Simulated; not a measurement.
# Ba2ErReO6, PBE: a self-consistent calculation at fixed positions

Program: an electronic-structure code (development build), plane waves with its own PAW datasets. The cell is a known structure type with other elements put in, then strained and with its atoms displaced. It was generated, and needn't be a real material.

## Input

Lengths are in Å, energies in eV and positions fractional. Keys for the starting density, mixing and convergence are left out.

```yaml
crystal:
  lattice:
    - [0.007551, 4.235387, 4.238606]
    - [4.233352, 0.009759, 4.236398]
    - [4.240048, 4.239876, 0.003063]
  atoms:
    - { symbol: Ba, position: [0.245982, 0.245185, 0.244333] }
    - { symbol: Ba, position: [0.744714, 0.745675, 0.757853] }
    - { symbol: Er, position: [0.492169, 0.505986, 0.490782] }
    - { symbol: Re, position: [0.002562, 0.98529, 0.008884] }
    - { symbol: O, position: [0.751514, 0.23701, 0.252481] }
    - { symbol: O, position: [0.242858, 0.763512, 0.255929] }
    - { symbol: O, position: [0.254759, 0.751985, 0.749978] }
    - { symbol: O, position: [0.762671, 0.251079, 0.751237] }
    - { symbol: O, position: [0.248281, 0.254312, 0.748917] }
    - { symbol: O, position: [0.743165, 0.751262, 0.243059] }
kpoints:
  mp_grid: { grid: [4, 4, 4], shift: [0.0, 0.0, 0.0] }
magnetization:
  spin_polarized: false
scf:
  occupations: { method: fermi_dirac }
  lower_state_search: "off"
hamiltonian:
  pseudopotentials: { kind: paw }
  xc: pbe
basis:
  ecutwfc: 420
```

## Result

- Free energy: -38267.0822 eV per cell, -3826.7082 eV per atom (its zero depends on the PAW datasets)
- Energy extrapolated to zero smearing: -38266.8105 eV per cell
- Valence electrons: 93
- k-points at the start of the run: 36
- Spin: not polarised

Electrons near each atom are the smooth valence density's integral over a sphere (radii in Å: Ba 1.40, Er 1.40, Re 1.40, O 0.95). The spheres may overlap, only waves up to 11 Å⁻¹ are summed, and the values aren't ionic charges.

| Atom | Electrons |
|---|---|
| Ba 1 | 7.36 |
| Ba 2 | 7.36 |
| Er 3 | 20.62 |
| Re 4 | 13.54 |
| O 5 | 5.65 |
| O 6 | 5.69 |
| O 7 | 5.65 |
| O 8 | 5.62 |
| O 9 | 5.64 |
| O 10 | 5.66 |

Long-wave Fourier components of the smooth valence density, as the integral over the cell of the density times exp(-iG·r), in electrons:

| h k l | d, Å | Re | Im |
|---|---|---|---|
| 1 1 1 | 4.897 | -7.14 | -1.08 |
| 0 0 1 | 4.892 | -6.33 | -1.64 |
| 1 0 0 | 4.885 | -6.46 | -1.08 |
| 0 1 0 | 4.882 | -6.00 | 1.68 |
| 1 1 0 | 4.236 | 27.3 | -0.25 |
| 0 1 1 | 4.233 | 27.4 | -0.43 |
| 1 0 1 | 4.233 | 27.3 | 1.53 |
| 1 1 2 | 2.998 | 20.2 | 3.40 |
| 2 1 1 | 2.996 | 20.3 | 2.57 |
| 1 2 1 | 2.994 | 20.2 | 0.20 |
| 1 0 -1 | 2.994 | 20.3 | 0.58 |
| 0 1 -1 | 2.992 | 20.1 | 1.02 |
| 1 -1 0 | 2.988 | 20.2 | 1.03 |
| 2 1 2 | 2.556 | -6.35 | -2.61 |

This state isn't known to be the ground state. Spin polarisation was switched off, and a magnetic state may lie much lower.
